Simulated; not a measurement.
# Ni4Ta4B7Si, PBE: a self-consistent calculation at fixed positions

Program: an electronic-structure code (development build), plane waves with its own PAW datasets. The cell is a crystal's, with a point defect. It was generated, and needn't be a real material.

## Input

Lengths are in Å, energies in eV and positions fractional. Keys for the starting density, mixing and convergence are left out.

```yaml
crystal:
  lattice:
    - [6.170306, 0.019485, 0.015137]
    - [0.010012, 3.18093, 0.003737]
    - [0.020475, 0.009836, 8.35456]
  atoms:
    - { symbol: Ni, position: [0.012995, 0.264362, 0.615092] }
    - { symbol: Ni, position: [0.492087, 0.743727, 0.121952] }
    - { symbol: Ni, position: [0.502175, 0.277911, 0.87596] }
    - { symbol: Ni, position: [0.994491, 0.713341, 0.387017] }
    - { symbol: Ta, position: [0.14318, 0.258306, 0.13072] }
    - { symbol: Ta, position: [0.373112, 0.734753, 0.623141] }
    - { symbol: Ta, position: [0.630092, 0.254773, 0.376919] }
    - { symbol: Ta, position: [0.859279, 0.720823, 0.872331] }
    - { symbol: B, position: [0.167256, 0.240224, 0.844223] }
    - { symbol: B, position: [0.312757, 0.762777, 0.339492] }
    - { symbol: Si, position: [0.664765, 0.247159, 0.653531] }
    - { symbol: B, position: [0.824184, 0.741615, 0.157862] }
    - { symbol: B, position: [0.249556, 0.280383, 0.403654] }
    - { symbol: B, position: [0.26479, 0.743335, 0.91094] }
    - { symbol: B, position: [0.744701, 0.264121, 0.09124] }
    - { symbol: B, position: [0.753803, 0.71917, 0.595968] }
kpoints:
  mp_grid: { grid: [3, 6, 2], shift: [0.0, 0.5, 0.0] }
magnetization:
  spin_polarized: false
scf:
  occupations: { method: fermi_dirac }
  lower_state_search: "off"
hamiltonian:
  pseudopotentials: { kind: paw }
  xc: pbe
basis:
  ecutwfc: 420
```

## Result

- Free energy: -64820.4020 eV per cell, -4051.2751 eV per atom (its zero depends on the PAW datasets)
- Energy extrapolated to zero smearing: -64820.2960 eV per cell
- Valence electrons: 149
- k-points at the start of the run: 18
- Spin: not polarised

Electrons near each atom are the smooth valence density's integral over a sphere (radii in Å: Ni 1.38, Ta 1.40, B 1.15, Si 1.40). The spheres may overlap, only waves up to 11 Å⁻¹ are summed, and the values aren't ionic charges.

| Atom | Electrons |
|---|---|
| Ni 1 | 18.32 |
| Ni 2 | 18.27 |
| Ni 3 | 18.45 |
| Ni 4 | 18.28 |
| Ta 5 | 11.28 |
| Ta 6 | 11.55 |
| Ta 7 | 11.43 |
| Ta 8 | 11.34 |
| B 9 | 3.21 |
| B 10 | 3.38 |
| Si 11 | 5.63 |
| B 12 | 3.25 |
| B 13 | 3.34 |
| B 14 | 3.18 |
| B 15 | 3.22 |
| B 16 | 3.68 |

Long-wave Fourier components of the smooth valence density, as its integral over the cell times exp(-iG·r), in electrons:

| h k l | d, Å | Re | Im |
|---|---|---|---|
| 0 0 1 | 8.354 | -2.28 | 0.66 |
| 1 0 0 | 6.170 | -1.84 | -0.97 |
| 1 0 1 | 4.975 | -27.9 | -0.54 |
| 1 0 -1 | 4.952 | -25.7 | 0.36 |
| 0 0 2 | 4.177 | 4.45 | -0.28 |
| 1 0 2 | 3.467 | -11.4 | 0.62 |
| 1 0 -2 | 3.451 | 16.1 | -0.08 |
| 0 1 0 | 3.181 | -10.7 | -0.02 |
| 2 0 0 | 3.085 | 42.5 | -0.15 |
| 0 1 1 | 2.975 | 20.4 | -0.61 |
| 0 1 -1 | 2.970 | -18.4 | 1.23 |
| 2 0 1 | 2.899 | -13.6 | 2.88 |
| 2 0 -1 | 2.889 | 8.76 | 0.76 |
| 1 1 0 | 2.835 | -3.30 | -1.27 |

This state isn't known to be the ground state.
